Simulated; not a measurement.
# F2Mo6, a composed functional: a self-consistent calculation at fixed positions

Program: an electronic-structure code (development build), plane waves with its own PAW datasets. The cell is a known structure type with other elements put in, at an estimated volume. It was generated, and needn't be a real material.

## Input

Lengths are in Å, energies in eV and positions fractional. Keys for the starting density, mixing and convergence are left out.

```yaml
crystal:
  lattice:
    - [4.838201, 0.0, 0.0]
    - [0.0, 4.838201, 0.0]
    - [0.0, 0.0, 4.838201]
  atoms:
    - { symbol: F, position: [0.0, 0.0, 0.0] }
    - { symbol: F, position: [0.5, 0.5, 0.5] }
    - { symbol: Mo, position: [0.25, 0.0, 0.5] }
    - { symbol: Mo, position: [0.5, 0.75, 0.0] }
    - { symbol: Mo, position: [0.75, 0.0, 0.5] }
    - { symbol: Mo, position: [0.5, 0.25, 0.0] }
    - { symbol: Mo, position: [0.0, 0.5, 0.75] }
    - { symbol: Mo, position: [0.0, 0.5, 0.25] }
kpoints:
  mp_grid: { grid: [2, 2, 2], shift: [0, 0, 0] }
magnetization:
  spin_polarized: false
scf:
  occupations: { method: cold, width: 0.0318 }
hamiltonian:
  pseudopotentials: { kind: paw }
  xc: { preset: r2scan0, exx: 0.161 }
basis:
  ecutwfc: 500
```

## Result

The hybrid ran on the mesh above. Its free energy and density were then corrected to a 4×4×4 mesh, by adding the change that an r2SCAN run showed between the two meshes.

- Free energy: -31408.4030 eV per cell, -3926.0504 eV per atom (its zero depends on the PAW datasets)
- Valence electrons: 98
- k-points at the start of the run: 4
- Spin: not polarised

Electrons near each atom are the smooth valence density's integral over a sphere (radii in Å: F 0.96, Mo 1.40). The spheres may overlap, only waves up to 11 Å⁻¹ are summed, and the values aren't ionic charges.

| Atom | Electrons |
|---|---|
| F 1 | 6.68 |
| F 2 | 6.68 |
| Mo 3 | 12.87 |
| Mo 4 | 12.87 |
| Mo 5 | 12.87 |
| Mo 6 | 12.87 |
| Mo 7 | 12.87 |
| Mo 8 | 12.87 |

Long-wave Fourier components of the smooth valence density, as its integral over the cell times exp(-iG·r), in electrons:

| h k l | d, Å | Re | Im |
|---|---|---|---|
| 0 1 1 | 3.421 | -6.06 | 0.00 |
| 0 1 -1 | 3.421 | -6.06 | 0.00 |
| 1 0 1 | 3.421 | -6.06 | 0.00 |
| 1 0 -1 | 3.421 | -6.06 | 0.00 |
| 1 1 0 | 3.421 | -6.06 | 0.00 |
| 1 -1 0 | 3.421 | -6.06 | 0.00 |
| 0 0 2 | 2.419 | 21.6 | 0.00 |
| 0 2 0 | 2.419 | 21.6 | 0.00 |
| 2 0 0 | 2.419 | 21.6 | 0.00 |
| 0 1 2 | 2.164 | 19.7 | 0.00 |
| 0 1 -2 | 2.164 | 19.7 | 0.00 |
| 0 2 1 | 2.164 | -19.7 | 0.00 |
| 0 2 -1 | 2.164 | -19.7 | 0.00 |
| 1 0 2 | 2.164 | -19.7 | 0.00 |

This state isn't known to be the ground state.
